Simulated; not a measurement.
# Pr3InO, r2SCAN: a self-consistent calculation at fixed positions

Program: an electronic-structure code (development build), plane waves with its own PAW datasets. The cell is a known structure type with other elements put in, then strained and with its atoms displaced. It was generated, and needn't be a real material.

## Input

Lengths are in Å, energies in eV and positions fractional. Keys for the starting density, mixing and convergence are left out.

```yaml
crystal:
  lattice:
    - [4.911885, -0.063644, 0.027992]
    - [-0.063644, 5.071927, 0.023184]
    - [0.027992, 0.023184, 5.043114]
  atoms:
    - { symbol: Pr, position: [0.482829, 0.521333, 0.000915] }
    - { symbol: Pr, position: [0.010771, 0.494938, 0.481057] }
    - { symbol: Pr, position: [0.475965, 0.003651, 0.506054] }
    - { symbol: In, position: [0.988224, 0.008745, 0.021193] }
    - { symbol: O, position: [0.498849, 0.502398, 0.503077] }
kpoints:
  mp_grid: { grid: [4, 4, 4], shift: [0.0, 0.5, 0.0] }
magnetization:
  spin_polarized: false
scf:
  occupations: { method: cold, width: 0.0238 }
hamiltonian:
  pseudopotentials: { kind: paw }
  xc: r2scan
basis:
  ecutwfc: 500
```

## Result

- Free energy: -27027.2183 eV per cell, -5405.4437 eV per atom (its zero depends on the PAW datasets)
- Energy extrapolated to zero smearing: -27027.2187 eV per cell
- Valence electrons: 58
- k-points at the start of the run: 32
- Spin: not polarised

Electrons near each atom are the smooth valence density's integral over a sphere (radii in Å: Pr 1.40, In 1.40, O 0.95). The spheres may overlap, only waves up to 11 Å⁻¹ are summed, and the values aren't ionic charges.

| Atom | Electrons |
|---|---|
| Pr 1 | 10.45 |
| Pr 2 | 10.48 |
| Pr 3 | 10.45 |
| In 4 | 11.50 |
| O 5 | 5.69 |

Long-wave Fourier components of the smooth valence density, as its integral over the cell times exp(-iG·r), in electrons:

| h k l | d, Å | Re | Im |
|---|---|---|---|
| 0 1 0 | 5.071 | -4.03 | 0.24 |
| 0 0 1 | 5.043 | -4.11 | -2.12 |
| 1 0 0 | 4.910 | -3.89 | -2.28 |
| 0 1 1 | 3.592 | 6.53 | 0.61 |
| 1 -1 0 | 3.573 | 6.56 | 2.40 |
| 0 1 -1 | 3.559 | 6.70 | 0.87 |
| 1 0 1 | 3.538 | 6.65 | -0.83 |
| 1 0 -1 | 3.498 | 6.55 | 3.66 |
| 1 1 0 | 3.483 | 6.72 | -0.64 |
| 1 -1 1 | 2.918 | 18.7 | 2.01 |
| 1 -1 -1 | 2.913 | 18.2 | 2.96 |
| 1 1 1 | 2.886 | 18.5 | 0.01 |
| 1 1 -1 | 2.847 | 18.0 | 0.98 |
| 0 2 0 | 2.535 | 22.8 | -1.87 |

This state isn't known to be the ground state.
